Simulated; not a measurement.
# NaRhRb2F6, PBE: a self-consistent calculation at fixed positions

Program: an electronic-structure code (development build), plane waves with its own PAW datasets. The cell is strained, with displaced atoms. It was generated, and needn't be a real material.

## Input

Lengths are in Å, energies in eV and positions fractional. Keys for the starting density, mixing and convergence are left out.

```yaml
crystal:
  lattice:
    - [0.014481, 4.30231, 4.349618]
    - [4.227103, 0.001107, 4.362992]
    - [4.265604, 4.354185, -0.037394]
  atoms:
    - { symbol: Na, position: [0.475026, 0.494985, 0.545662] }
    - { symbol: Rh, position: [0.988001, 0.048219, 0.993347] }
    - { symbol: Rb, position: [0.279009, 0.270181, 0.249582] }
    - { symbol: Rb, position: [0.765836, 0.732716, 0.744498] }
    - { symbol: F, position: [0.809084, 0.254038, 0.213072] }
    - { symbol: F, position: [0.209169, 0.803298, 0.210437] }
    - { symbol: F, position: [0.194997, 0.795371, 0.742054] }
    - { symbol: F, position: [0.738837, 0.262927, 0.760693] }
    - { symbol: F, position: [0.241427, 0.223196, 0.815083] }
    - { symbol: F, position: [0.748696, 0.775409, 0.250784] }
kpoints:
  mp_grid: { grid: [4, 4, 4], shift: [0.0, 0.0, 0.0] }
magnetization:
  spin_polarized: false
scf:
  occupations: { method: fermi_dirac, width: 0.0318 }
  lower_state_search: "off"
hamiltonian:
  pseudopotentials: { kind: paw }
  xc: pbe
total_charge: -1
basis:
  ecutwfc: 420
```

## Result

- Free energy: -19272.2378 eV per cell, -1927.2238 eV per atom (its zero depends on the PAW datasets)
- Energy extrapolated to zero smearing: -19272.2262 eV per cell
- Valence electrons: 87
- k-points at the start of the run: 36
- Spin: not polarised

Electrons near each atom are the smooth valence density's integral over a sphere (radii in Å: Na 1.40, Rh 1.40, Rb 1.40, F 0.96). The spheres may overlap, only waves up to 11 Å⁻¹ are summed, and the values aren't ionic charges.

| Atom | Electrons |
|---|---|
| Na 1 | 8.57 |
| Rh 2 | 17.05 |
| Rb 3 | 7.48 |
| Rb 4 | 7.49 |
| F 5 | 6.81 |
| F 6 | 6.76 |
| F 7 | 6.71 |
| F 8 | 6.73 |
| F 9 | 6.79 |
| F 10 | 6.69 |

Long-wave Fourier components of the smooth valence density, as its integral over the cell times exp(-iG·r), in electrons:

| h k l | d, Å | Re | Im |
|---|---|---|---|
| 0 0 1 | 5.029 | 12.2 | 2.63 |
| 1 1 1 | 4.972 | 7.91 | -1.79 |
| 0 1 0 | 4.969 | 9.53 | -4.92 |
| 1 0 0 | 4.949 | 11.8 | 0.13 |
| 1 1 0 | 4.375 | 21.1 | -2.92 |
| 1 0 1 | 4.327 | 21.5 | -1.65 |
| 0 1 1 | 4.239 | 21.0 | -9.25 |
| 0 1 -1 | 3.095 | 15.4 | -4.13 |
| 2 1 1 | 3.059 | 13.6 | -4.10 |
| 1 0 -1 | 3.053 | 15.8 | 1.68 |
| 1 1 2 | 3.047 | 13.7 | -11.8 |
| 1 2 1 | 3.036 | 13.4 | -4.60 |
| 1 -1 0 | 3.010 | 16.0 | -1.33 |
| 1 1 -1 | 2.643 | 3.76 | -7.42 |

This state isn't known to be the ground state.
